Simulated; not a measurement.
# O2C2NAlH6, PBE: a self-consistent calculation at fixed positions

Program: an electronic-structure code (development build), plane waves with its own PAW datasets. The system is an isolated atom, molecule or cluster in a periodic box.

## Input

Lengths are in Å, energies in eV and positions fractional. Keys for the starting density, mixing and convergence are left out.

```yaml
crystal:
  lattice:
    - [14.019665, 0.0, 0.0]
    - [0.0, 15.173775, 0.0]
    - [0.0, 0.0, 13.512041]
  atoms:
    - { symbol: O, position: [0.466892744, 0.39917347, 0.399858561] }
    - { symbol: C, position: [0.431573384, 0.431250945, 0.473694852] }
    - { symbol: "N", position: [0.485851635, 0.442288315, 0.564777893] }
    - { symbol: O, position: [0.543925535, 0.366613284, 0.575917518] }
    - { symbol: Al, position: [0.572176747, 0.538239647, 0.549788955] }
    - { symbol: C, position: [0.57402683, 0.605515083, 0.423109774] }
    - { symbol: H, position: [0.355710148, 0.453657408, 0.473693336] }
    - { symbol: H, position: [0.506798806, 0.328655, 0.614031618] }
    - { symbol: H, position: [0.637758729, 0.568021945, 0.630926435] }
    - { symbol: H, position: [0.644289852, 0.604961965, 0.394604974] }
    - { symbol: H, position: [0.526977568, 0.571159675, 0.369073565] }
    - { symbol: H, position: [0.544599804, 0.671345, 0.436896973] }
kpoints:
  mp_grid: { grid: [1, 1, 1], shift: [0.0, 0.0, 0.0] }
magnetization:
  spin_polarized: false
scf:
  occupations: { method: fermi_dirac }
  lower_state_search: "off"
hamiltonian:
  pseudopotentials: { kind: paw }
  xc: pbe
basis:
  ecutwfc: 420
```

## Result

- Free energy: -2650.1920 eV per cell, -220.8493 eV per atom (its zero depends on the PAW datasets)
- Energy extrapolated to zero smearing: -2650.1920 eV per cell
- Valence electrons: 34
- k-points at the start of the run: 1
- Spin: not polarised

Electrons near each atom are the smooth valence density's integral over a sphere (radii in Å: O 0.95, C 1.06, N 1.02, Al 1.40, H 0.66). The spheres may overlap, only waves up to 11 Å⁻¹ are summed, and the values aren't ionic charges.

| Atom | Electrons |
|---|---|
| O 1 | 5.93 |
| C 2 | 5.17 |
| N 3 | 5.37 |
| O 4 | 5.97 |
| Al 5 | 2.59 |
| C 6 | 4.46 |
| H 7 | 0.84 |
| H 8 | 1.15 |
| H 9 | 0.72 |
| H 10 | 0.90 |
| H 11 | 0.84 |
| H 12 | 0.85 |

Long-wave Fourier components of the smooth valence density, as its integral over the cell times exp(-iG·r), in electrons:

| h k l | d, Å | Re | Im |
|---|---|---|---|
| 0 1 0 | 15.174 | -27.1 | -7.14 |
| 1 0 0 | 14.020 | -30.6 | 2.61 |
| 0 0 1 | 13.512 | -29.0 | -1.07 |
| 1 1 0 | 10.297 | 21.4 | 5.71 |
| 1 -1 0 | 10.297 | 27.3 | -8.87 |
| 0 1 1 | 10.091 | 25.6 | 7.18 |
| 0 1 -1 | 10.091 | 20.8 | 5.38 |
| 1 0 1 | 9.729 | 25.0 | -0.93 |
| 1 0 -1 | 9.729 | 27.3 | -2.82 |
| 1 1 1 | 8.190 | -19.6 | -4.48 |
| 1 1 -1 | 8.190 | -17.2 | -6.16 |
| 1 -1 1 | 8.190 | -20.1 | 4.86 |
| 1 -1 -1 | 8.190 | -26.4 | 9.85 |
| 0 2 0 | 7.587 | 11.0 | 10.6 |

This state isn't known to be the ground state.
